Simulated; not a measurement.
# As2Ca2Os2, r2SCAN: a self-consistent calculation at fixed positions

Program: an electronic-structure code (development build), plane waves with its own PAW datasets. The cell is disordered. It was generated, and needn't be a real material.

## Input

Lengths are in Å, energies in eV and positions fractional. Keys for the starting density, mixing and convergence are left out.

```yaml
crystal:
  lattice:
    - [4.706363, -0.170248, 0.378693]
    - [0.325592, 4.892562, -0.176456]
    - [-0.978116, 1.101224, 5.553463]
  atoms:
    - { symbol: As, position: [0.97011, 0.761418, 0.159525] }
    - { symbol: As, position: [0.638262, 0.417686, 0.299321] }
    - { symbol: Ca, position: [0.177088, 0.286021, 0.552547] }
    - { symbol: Ca, position: [0.389911, 0.723691, 0.873991] }
    - { symbol: Os, position: [0.838248, 0.795048, 0.573267] }
    - { symbol: Os, position: [0.748522, 0.211236, 0.900326] }
kpoints:
  mp_grid: { grid: [4, 4, 3], shift: [0.0, 0.0, 0.0] }
magnetization:
  spin_polarized: false
scf:
  occupations: { method: fermi_dirac }
  lower_state_search: "off"
hamiltonian:
  pseudopotentials: { kind: paw }
  xc: r2scan
basis:
  ecutwfc: 500
```

## Result

- Free energy: -36164.5776 eV per cell, -6027.4296 eV per atom (its zero depends on the PAW datasets)
- Energy extrapolated to zero smearing: -36164.4914 eV per cell
- Valence electrons: 82
- k-points at the start of the run: 26
- Spin: not polarised

Electrons near each atom are the smooth valence density's integral over a sphere (radii in Å: As 1.40, Ca 1.40, Os 1.40). The spheres may overlap, only waves up to 11 Å⁻¹ are summed, and the values aren't ionic charges.

| Atom | Electrons |
|---|---|
| As 1 | 14.20 |
| As 2 | 14.17 |
| Ca 3 | 8.64 |
| Ca 4 | 8.70 |
| Os 5 | 14.70 |
| Os 6 | 14.60 |

Long-wave Fourier components of the smooth valence density, as its integral over the cell times exp(-iG·r), in electrons:

| h k l | d, Å | Re | Im |
|---|---|---|---|
| 0 0 1 | 5.654 | -0.05 | -1.17 |
| 0 1 0 | 4.850 | -6.38 | 6.34 |
| 1 0 0 | 4.697 | 8.23 | 23.6 |
| 0 1 1 | 3.986 | 6.93 | 11.0 |
| 1 0 -1 | 3.813 | -7.88 | 4.19 |
| 1 1 0 | 3.448 | 10.8 | 12.0 |
| 1 0 1 | 3.441 | 1.17 | -0.88 |
| 0 1 -1 | 3.438 | 0.29 | -9.45 |
| 1 -1 0 | 3.305 | 6.16 | -12.1 |
| 1 -1 -1 | 3.099 | 1.85 | 7.86 |
| 1 1 1 | 2.983 | 20.9 | -3.47 |
| 1 1 -1 | 2.906 | 12.8 | 5.26 |
| 0 0 2 | 2.827 | 0.13 | 0.22 |
| 1 -1 1 | 2.658 | -38.0 | -3.83 |

This state isn't known to be the ground state.
